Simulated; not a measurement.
# CoLaO2, r2SCAN +U with spin-orbit coupling: a self-consistent calculation at fixed positions

Program: an electronic-structure code (development build), plane waves with its own PAW datasets. The cell is a known structure type with other elements put in, at an estimated volume. It was generated, and needn't be a real material.

## Input

Lengths are in Å, energies in eV and positions fractional. Keys for the starting density, mixing and convergence are left out.

```yaml
crystal:
  lattice:
    - [3.782642, 0.0, 0.0]
    - [-1.891321, 3.275867, 0.0]
    - [0.0, -2.183908, 5.629519]
  atoms:
    - { symbol: Co, position: [0.0, 0.0, 0.0], spin: 3, spin_axis: [0.0, -0.36168, 0.9323] }
    - { symbol: La, position: [0.5, 0.0, 0.5] }
    - { symbol: O, position: [0.108, 0.216, 0.324] }
    - { symbol: O, position: [0.892, 0.784, 0.676] }
kpoints:
  mp_grid: { grid: [6, 6, 3], shift: [0.0, 0.0, 0.0] }
magnetization:
  noncollinear: true
  spin_orbit: true
scf:
  occupations: { method: fermi_dirac }
hamiltonian:
  pseudopotentials: { kind: paw_fr }
  xc: r2scan
  hubbard:
    projectors: all-electron-ortho-atomic
    sites: [{ species: Co, l: d, u: 5.82, j: 0.57 }]
basis:
  ecutwfc: 500
```

## Result

- Free energy: -12521.3038 eV per cell, -3130.3260 eV per atom (its zero depends on the PAW datasets)
- Energy extrapolated to zero smearing: -12521.3038 eV per cell
- Valence electrons: 40
- k-points at the start of the run: 34
- Spin: spinor wavefunctions
- Total spin moment of the cell: about (0.0, -0.7, 1.9) μB

Electrons near each atom are the smooth valence density's integral over a sphere (radii in Å: Co 1.39, La 1.40, O 0.95). The spheres may overlap, only waves up to 11 Å⁻¹ are summed, and the values aren't ionic charges. The spin moments are the program's own, under a smooth weight round each atom that overlaps its neighbours', so an atom can show some of a neighbour's spin and they needn't add up to the total.

| Atom | Electrons | Spin moment (x, y, z), μB |
|---|---|---|
| Co 1 | 16.90 | 0.00, -0.68, 1.74 |
| La 2 | 8.28 | 0.00, 0.00, 0.00 |
| O 3 | 5.78 | 0.00, -0.05, 0.14 |
| O 4 | 5.78 | 0.00, -0.05, 0.14 |

Eigenvalues of the Hubbard occupation matrices (spin and orbital together):

- Co 1 3d: 0.03 0.03 0.76 0.83 0.98 0.98 0.99 0.99 1.00 1.00

Long-wave Fourier components of the smooth valence density, as its integral over the cell times exp(-iG·r), in electrons:

| h k l | d, Å | Re | Im |
|---|---|---|---|
| 0 0 1 | 5.630 | 2.42 | 0.00 |
| 0 1 -1 | 3.216 | 15.8 | 0.00 |
| 1 0 0 | 3.216 | 15.8 | 0.00 |
| 1 -1 0 | 3.216 | 15.8 | 0.00 |
| 0 1 0 | 3.054 | 18.8 | 0.00 |
| 1 0 -1 | 3.054 | 18.8 | 0.00 |
| 1 -1 1 | 3.054 | 18.8 | 0.00 |
| 0 0 2 | 2.815 | 10.8 | 0.00 |
| 1 0 1 | 2.588 | 7.20 | 0.00 |
| 1 -1 -1 | 2.588 | 7.20 | 0.00 |
| 0 1 -2 | 2.588 | 7.20 | 0.00 |
| 0 1 1 | 2.352 | 1.23 | 0.00 |
| 1 0 -2 | 2.352 | 1.23 | 0.00 |
| 1 -1 2 | 2.352 | 1.23 | 0.00 |

This state isn't known to be the ground state.
